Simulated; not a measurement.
# O2S2La2Cu2, r2SCAN +U: a self-consistent calculation at fixed positions

Program: an electronic-structure code (development build), plane waves with its own PAW datasets. The cell is strained, with displaced atoms. It was generated, and needn't be a real material.

## Input

Lengths are in Å, energies in eV and positions fractional. Keys for the starting density, mixing and convergence are left out.

```yaml
crystal:
  lattice:
    - [3.977759, 0.027611, 0.02843]
    - [0.027611, 3.948161, -0.009688]
    - [0.060594, -0.020648, 8.516081]
  atoms:
    - { symbol: O, position: [0.271327, 0.786916, 0.990888] }
    - { symbol: O, position: [0.736481, 0.219762, 0.00554] }
    - { symbol: S, position: [0.225701, 0.225347, 0.668606] }
    - { symbol: S, position: [0.739036, 0.771606, 0.346967] }
    - { symbol: La, position: [0.268772, 0.290961, 0.157784] }
    - { symbol: La, position: [0.786008, 0.753056, 0.858806] }
    - { symbol: Cu, position: [0.205962, 0.806257, 0.49449] }
    - { symbol: Cu, position: [0.772734, 0.227829, 0.499883] }
kpoints:
  mp_grid: { grid: [5, 5, 2], shift: [0.0, 0.5, 0.5] }
magnetization:
  spin_polarized: true
scf:
  occupations: { method: methfessel_paxton, width: 0.0497 }
hamiltonian:
  pseudopotentials: { kind: paw }
  xc: r2scan
  hubbard:
    projectors: all-electron-ortho-atomic
    sites: [{ species: Cu, l: d, u_eff: 3.51 }]
basis:
  ecutwfc: 500
```

## Result

- Free energy: -28752.1964 eV per cell, -3594.0246 eV per atom (its zero depends on the PAW datasets)
- Energy extrapolated to zero smearing: -28752.1964 eV per cell
- Valence electrons: 84
- k-points at the start of the run: 25
- Spin: collinear, with every site's spin moment under 0.01 μB

Electrons near each atom are the smooth valence density's integral over a sphere (radii in Å: O 0.95, S 1.32, La 1.40, Cu 1.40). The spheres may overlap, only waves up to 11 Å⁻¹ are summed, and the values aren't ionic charges.

| Atom | Electrons |
|---|---|
| O 1 | 5.77 |
| O 2 | 5.78 |
| S 3 | 5.49 |
| S 4 | 5.55 |
| La 5 | 8.24 |
| La 6 | 8.37 |
| Cu 7 | 18.83 |
| Cu 8 | 18.78 |

Long-wave Fourier components of the smooth valence density, as the integral over the cell of the density times exp(-iG·r), in electrons:

| h k l | d, Å | Re | Im |
|---|---|---|---|
| 0 0 1 | 8.515 | -19.5 | -0.76 |
| 0 0 2 | 4.258 | 36.3 | 2.17 |
| 1 0 0 | 3.977 | 6.57 | 0.42 |
| 0 1 0 | 3.948 | 9.78 | -0.68 |
| 1 0 1 | 3.623 | -9.93 | 1.65 |
| 0 1 -1 | 3.588 | -4.24 | -0.06 |
| 1 0 -1 | 3.584 | -4.84 | -2.23 |
| 0 1 1 | 3.575 | -9.14 | 2.18 |
| 1 0 2 | 2.927 | -5.07 | 2.68 |
| 0 1 -2 | 2.902 | 22.2 | -1.07 |
| 0 1 2 | 2.888 | -4.24 | 1.59 |
| 1 0 -2 | 2.886 | 14.5 | 0.65 |
| 0 0 3 | 2.838 | -21.8 | -0.85 |
| 1 1 0 | 2.822 | 25.3 | 0.10 |

This state isn't known to be the ground state.
